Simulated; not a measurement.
# W4Zn4, PBE: a self-consistent calculation at fixed positions

Program: an electronic-structure code (development build), plane waves with its own PAW datasets. The cell is a known structure type with other elements put in, at an estimated volume. It was generated, and needn't be a real material.

## Input

Lengths are in Å, energies in eV and positions fractional. Keys for the starting density, mixing and convergence are left out.

```yaml
crystal:
  lattice:
    - [3.26667855, 3.26667855, 6.5333571]
    - [-3.26667855, 3.26667855, 0.0]
    - [3.26667855, 3.26667855, 0.0]
  atoms:
    - { symbol: W, position: [0.0, 0.0, 0.0], spin: 1, spin_axis: [0.70711, 0.70711, 0.0] }
    - { symbol: W, position: [0.5, 0.5, 0.0], spin: 1, spin_axis: [0.70711, 0.70711, 0.0] }
    - { symbol: W, position: [0.25, 0.0, 0.25], spin: 1, spin_axis: [0.70711, 0.70711, 0.0] }
    - { symbol: W, position: [0.75, 0.5, 0.25], spin: 1, spin_axis: [0.70711, 0.70711, 0.0] }
    - { symbol: Zn, position: [0.0, 0.5, 0.5] }
    - { symbol: Zn, position: [0.5, 0.0, 0.5] }
    - { symbol: Zn, position: [0.25, 0.5, 0.75] }
    - { symbol: Zn, position: [0.75, 0.0, 0.75] }
kpoints:
  mp_grid: { grid: [3, 4, 5], shift: [0.0, 0.0, 0.0] }
magnetization:
  noncollinear: true
  spin_orbit: false
scf:
  occupations: { method: methfessel_paxton, width: 0.2919 }
hamiltonian:
  pseudopotentials: { kind: paw }
  xc: pbe
basis:
  ecutwfc: 420
```

## Result

- Free energy: -54811.1127 eV per cell, -6851.3891 eV per atom (its zero depends on the PAW datasets)
- Energy extrapolated to zero smearing: -54811.1182 eV per cell
- Valence electrons: 104
- k-points at the start of the run: 24
- Spin: spinor wavefunctions, with every site's spin moment under 0.01 μB

Electrons near each atom are the smooth valence density's integral over a sphere (radii in Å: W 1.40, Zn 1.40). The spheres may overlap, only waves up to 11 Å⁻¹ are summed, and the values aren't ionic charges.

| Atom | Electrons |
|---|---|
| W 1 | 12.31 |
| W 2 | 12.31 |
| W 3 | 12.31 |
| W 4 | 12.31 |
| Zn 5 | 11.18 |
| Zn 6 | 11.18 |
| Zn 7 | 11.18 |
| Zn 8 | 11.18 |

Long-wave Fourier components of the smooth valence density, as its integral over the cell times exp(-iG·r), in electrons:

| h k l | d, Å | Re | Im |
|---|---|---|---|
| 0 0 1 | 3.772 | -0.57 | 0.57 |
| 1 1 0 | 3.772 | -0.57 | 0.57 |
| 1 -1 0 | 3.772 | -0.57 | 0.57 |
| 2 0 1 | 3.772 | -0.57 | -0.57 |
| 0 2 0 | 2.310 | 48.6 | 0.00 |
| 1 1 -1 | 2.310 | 48.6 | 0.00 |
| 1 -1 -1 | 2.310 | 48.6 | 0.00 |
| 2 0 2 | 2.310 | 48.6 | 0.00 |
| 3 1 1 | 2.310 | 48.6 | 0.00 |
| 3 -1 1 | 2.310 | 48.6 | 0.00 |
| 0 2 1 | 1.970 | -5.12 | 5.12 |
| 0 2 -1 | 1.970 | -5.12 | -5.12 |
| 1 1 2 | 1.970 | -5.13 | -5.13 |
| 1 -1 2 | 1.970 | -5.13 | -5.13 |

This state isn't known to be the ground state.
